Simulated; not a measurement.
# PtSb, a composed functional: a self-consistent calculation at fixed positions

Program: an electronic-structure code (development build), plane waves with its own PAW datasets. The cell is a known structure type with other elements put in, at an estimated volume. It was generated, and needn't be a real material.

## Input

Lengths are in Å, energies in eV and positions fractional. Keys for the starting density, mixing and convergence are left out.

```yaml
crystal:
  lattice:
    - [3.558431, 0.0, 0.0]
    - [0.0, 3.558431, 0.0]
    - [0.0, 0.0, 3.558431]
  atoms:
    - { symbol: Pt, position: [0.0, 0.0, 0.0] }
    - { symbol: Sb, position: [0.5, 0.5, 0.5] }
kpoints:
  mp_grid: { grid: [5, 5, 5], shift: [0.0, 0.0, 0.0] }
magnetization:
  spin_polarized: false
scf:
  occupations: { method: fermi_dirac }
  lower_state_search: "off"
hamiltonian:
  pseudopotentials: { kind: paw }
  xc: { exchange: slater, correlation: lda }
basis:
  ecutwfc: 420
```

## Result

- Free energy: -18580.4349 eV per cell, -9290.2175 eV per atom (its zero depends on the PAW datasets)
- Energy extrapolated to zero smearing: -18580.4206 eV per cell
- Valence electrons: 33
- k-points at the start of the run: 10
- Spin: not polarised

Electrons near each atom are the smooth valence density's integral over a sphere (radii in Å: Pt 1.40, Sb 1.40). The spheres may overlap, only waves up to 11 Å⁻¹ are summed, and the values aren't ionic charges.

| Atom | Electrons |
|---|---|
| Pt 1 | 16.75 |
| Sb 2 | 12.90 |

Long-wave Fourier components of the smooth valence density, as its integral over the cell times exp(-iG·r), in electrons:

| h k l | d, Å | Re | Im |
|---|---|---|---|
| 0 0 1 | 3.558 | 2.48 | 0.00 |
| 0 1 0 | 3.558 | 2.48 | 0.00 |
| 1 0 0 | 3.558 | 2.48 | 0.00 |
| 0 1 1 | 2.516 | 16.5 | 0.00 |
| 0 1 -1 | 2.516 | 16.5 | 0.00 |
| 1 0 1 | 2.516 | 16.5 | 0.00 |
| 1 0 -1 | 2.516 | 16.5 | 0.00 |
| 1 1 0 | 2.516 | 16.5 | 0.00 |
| 1 -1 0 | 2.516 | 16.5 | 0.00 |
| 1 1 1 | 2.054 | 0.59 | 0.00 |
| 1 1 -1 | 2.054 | 0.59 | 0.00 |
| 1 -1 1 | 2.054 | 0.59 | 0.00 |
| 1 -1 -1 | 2.054 | 0.59 | 0.00 |
| 0 0 2 | 1.779 | 10.2 | 0.00 |

This state isn't known to be the ground state.
